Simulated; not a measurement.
# F5PtO2, PBE: a self-consistent calculation at fixed positions

Program: an electronic-structure code (development build), plane waves with its own PAW datasets. The cell is a crystal's, with a point defect. It was generated, and needn't be a real material.

## Input

Lengths are in Å, energies in eV and positions fractional. Keys for the starting density, mixing and convergence are left out.

```yaml
crystal:
  lattice:
    - [5.004831, -0.002284, 0.005419]
    - [-1.054227, 4.926687, -0.001737]
    - [-0.055345, -1.034674, 4.98626]
  atoms:
    - { symbol: F, position: [0.089334, 0.750078, 0.6891] }
    - { symbol: F, position: [0.929683, 0.212027, 0.334007] }
    - { symbol: F, position: [0.315073, 0.929305, 0.190289] }
    - { symbol: F, position: [0.69498, 0.037753, 0.813537] }
    - { symbol: Pt, position: [0.981823, 0.982056, 0.987756] }
    - { symbol: O, position: [0.553884, 0.447327, 0.565441] }
    - { symbol: O, position: [0.465606, 0.560235, 0.44168] }
    - { symbol: F, position: [0.235516, 0.325432, 0.910718] }
kpoints:
  mp_grid: { grid: [4, 4, 4], shift: [0.5, 0.0, 0.0] }
magnetization:
  spin_polarized: false
scf:
  occupations: { method: fermi_dirac }
  lower_state_search: "off"
hamiltonian:
  pseudopotentials: { kind: paw }
  xc: pbe
basis:
  ecutwfc: 420
```

## Result

- Free energy: -17685.4820 eV per cell, -2210.6853 eV per atom (its zero depends on the PAW datasets)
- Energy extrapolated to zero smearing: -17685.3032 eV per cell
- Valence electrons: 65
- k-points at the start of the run: 32
- Spin: not polarised

Electrons near each atom are the smooth valence density's integral over a sphere (radii in Å: F 0.96, Pt 1.40, O 0.95). The spheres may overlap, only waves up to 11 Å⁻¹ are summed, and the values aren't ionic charges.

| Atom | Electrons |
|---|---|
| F 1 | 6.67 |
| F 2 | 6.63 |
| F 3 | 6.61 |
| F 4 | 6.75 |
| Pt 5 | 17.44 |
| O 6 | 6.28 |
| O 7 | 6.28 |
| F 8 | 6.56 |

Long-wave Fourier components of the smooth valence density, as its integral over the cell times exp(-iG·r), in electrons:

| h k l | d, Å | Re | Im |
|---|---|---|---|
| 0 0 1 | 4.986 | 9.44 | 5.01 |
| 1 0 0 | 4.887 | 11.5 | -4.82 |
| 0 1 0 | 4.823 | 15.2 | -2.49 |
| 0 1 -1 | 3.884 | 24.8 | -0.60 |
| 1 -1 0 | 3.877 | 12.9 | 4.82 |
| 1 0 -1 | 3.587 | 17.3 | -5.51 |
| 1 0 1 | 3.401 | 10.7 | -2.54 |
| 1 -1 1 | 3.258 | 9.60 | 5.05 |
| 0 1 1 | 3.160 | 16.7 | -3.70 |
| 1 1 0 | 3.113 | 19.9 | 4.14 |
| 1 -1 -1 | 2.895 | 5.25 | -0.48 |
| 1 1 -1 | 2.861 | 14.3 | 7.79 |
| 0 0 2 | 2.493 | 3.01 | 6.47 |
| 1 1 1 | 2.464 | -21.5 | 2.05 |

This state isn't known to be the ground state.
